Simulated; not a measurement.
# Ge2Nd, PBEsol: a self-consistent calculation at fixed positions

Program: an electronic-structure code (development build), plane waves with its own PAW datasets. The cell is a known structure type with other elements put in, at an estimated volume. It was generated, and needn't be a real material.

## Input

Lengths are in Å, energies in eV and positions fractional. Keys for the starting density, mixing and convergence are left out.

```yaml
crystal:
  lattice:
    - [4.409937, 0.0, 0.0]
    - [-2.204969, 3.819121, 0.0]
    - [0.0, 0.0, 4.200439]
  atoms:
    - { symbol: Ge, position: [0.3333, 0.6667, 0.5] }
    - { symbol: Ge, position: [0.6666, 0.3333, 0.5] }
    - { symbol: Nd, position: [0.0, 0.0, 0.0] }
kpoints:
  mp_grid: { grid: [5, 5, 4], shift: [0.0, 0.0, 0.5] }
magnetization:
  spin_polarized: false
scf:
  occupations: { method: fermi_dirac }
  lower_state_search: "off"
hamiltonian:
  pseudopotentials: { kind: paw }
  xc: pbesol
basis:
  ecutwfc: 420
```

## Result

- Free energy: -15743.0412 eV per cell, -5247.6804 eV per atom (its zero depends on the PAW datasets)
- Energy extrapolated to zero smearing: -15742.7330 eV per cell
- Valence electrons: 42
- k-points at the start of the run: 18
- Spin: not polarised

Electrons near each atom are the smooth valence density's integral over a sphere (radii in Å: Ge 1.40, Nd 1.40). The spheres may overlap, only waves up to 11 Å⁻¹ are summed, and the values aren't ionic charges.

| Atom | Electrons |
|---|---|
| Ge 1 | 13.05 |
| Ge 2 | 13.05 |
| Nd 3 | 11.50 |

Long-wave Fourier components of the smooth valence density, as the integral over the cell of the density times exp(-iG·r), in electrons:

| h k l | d, Å | Re | Im |
|---|---|---|---|
| 0 0 1 | 4.200 | -13.5 | 0.00 |
| 0 1 0 | 3.819 | -2.50 | 0.00 |
| 1 -1 0 | 3.819 | -2.51 | 0.00 |
| 1 0 0 | 3.819 | -2.51 | 0.00 |
| 0 1 1 | 2.826 | 15.3 | 0.00 |
| 0 1 -1 | 2.826 | 15.3 | 0.00 |
| 1 0 1 | 2.826 | 15.3 | 0.00 |
| 1 0 -1 | 2.826 | 15.3 | 0.00 |
| 1 -1 1 | 2.826 | 15.3 | 0.00 |
| 1 -1 -1 | 2.826 | 15.3 | 0.00 |
| 1 1 0 | 2.205 | 19.7 | 0.00 |
| 1 -2 0 | 2.205 | 19.7 | 0.00 |
| 2 -1 0 | 2.205 | 19.7 | 0.01 |
| 0 0 2 | 2.100 | 18.6 | 0.00 |

This state isn't known to be the ground state. Spin polarisation was switched off, and a magnetic state may lie much lower.
